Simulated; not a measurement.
# Si2, a composed functional: a self-consistent calculation at fixed positions

Program: an electronic-structure code (development build), plane waves with its own PAW datasets. The system is an isolated atom, molecule or cluster in a periodic box.

## Input

Lengths are in Å, energies in eV and positions fractional. Keys for the starting density, mixing and convergence are left out.

```yaml
crystal:
  lattice:
    - [10.456521, 0.0, 0.0]
    - [0.0, 12.733144, 0.0]
    - [0.0, 0.0, 11.325183]
  atoms:
    - { symbol: Si, position: [0.749116, 0.849563, 0.962935] }
    - { symbol: Si, position: [0.879429, 0.982457, 0.845147] }
kpoints:
  mp_grid: { grid: [1, 1, 1], shift: [0.0, 0.0, 0.0] }
magnetization:
  spin_polarized: false
scf:
  occupations: { method: fermi_dirac }
  lower_state_search: "off"
hamiltonian:
  pseudopotentials: { kind: paw }
  xc: { exchange: { b88: 0.11, rpbe: 0.89 }, correlation: pbesol }
basis:
  ecutwfc: 420
```

## Result

- Free energy: -1276.6678 eV per cell, -638.3339 eV per atom (its zero depends on the PAW datasets)
- Energy extrapolated to zero smearing: -1276.5065 eV per cell
- Valence electrons: 8
- k-points at the start of the run: 1
- Spin: not polarised

Electrons near each atom are the smooth valence density's integral over a sphere (radii in Å: Si 1.40). The spheres may overlap, only waves up to 11 Å⁻¹ are summed, and the values aren't ionic charges.

| Atom | Electrons |
|---|---|
| Si 1 | 2.70 |
| Si 2 | 2.70 |

Long-wave Fourier components of the smooth valence density, as its integral over the cell times exp(-iG·r), in electrons:

| h k l | d, Å | Re | Im |
|---|---|---|---|
| 0 1 0 | 12.733 | 5.82 | 3.39 |
| 0 0 1 | 11.325 | 5.56 | 3.82 |
| 1 0 0 | 10.457 | 2.56 | 6.00 |
| 0 1 1 | 8.462 | 2.86 | 6.08 |
| 0 1 -1 | 8.462 | 4.66 | -0.35 |
| 1 1 0 | 8.081 | -0.55 | 4.37 |
| 1 -1 0 | 8.081 | 5.32 | 3.95 |
| 1 0 1 | 7.683 | -1.28 | 6.36 |
| 1 0 -1 | 7.683 | 3.84 | 2.43 |
| 1 1 1 | 6.578 | -3.57 | 4.02 |
| 1 1 -1 | 6.578 | 0.99 | 1.90 |
| 1 -1 1 | 6.578 | 1.80 | 5.28 |
| 1 -1 -1 | 6.578 | 5.61 | 0.20 |
| 0 2 0 | 6.367 | 1.92 | 3.39 |

This state isn't known to be the ground state.
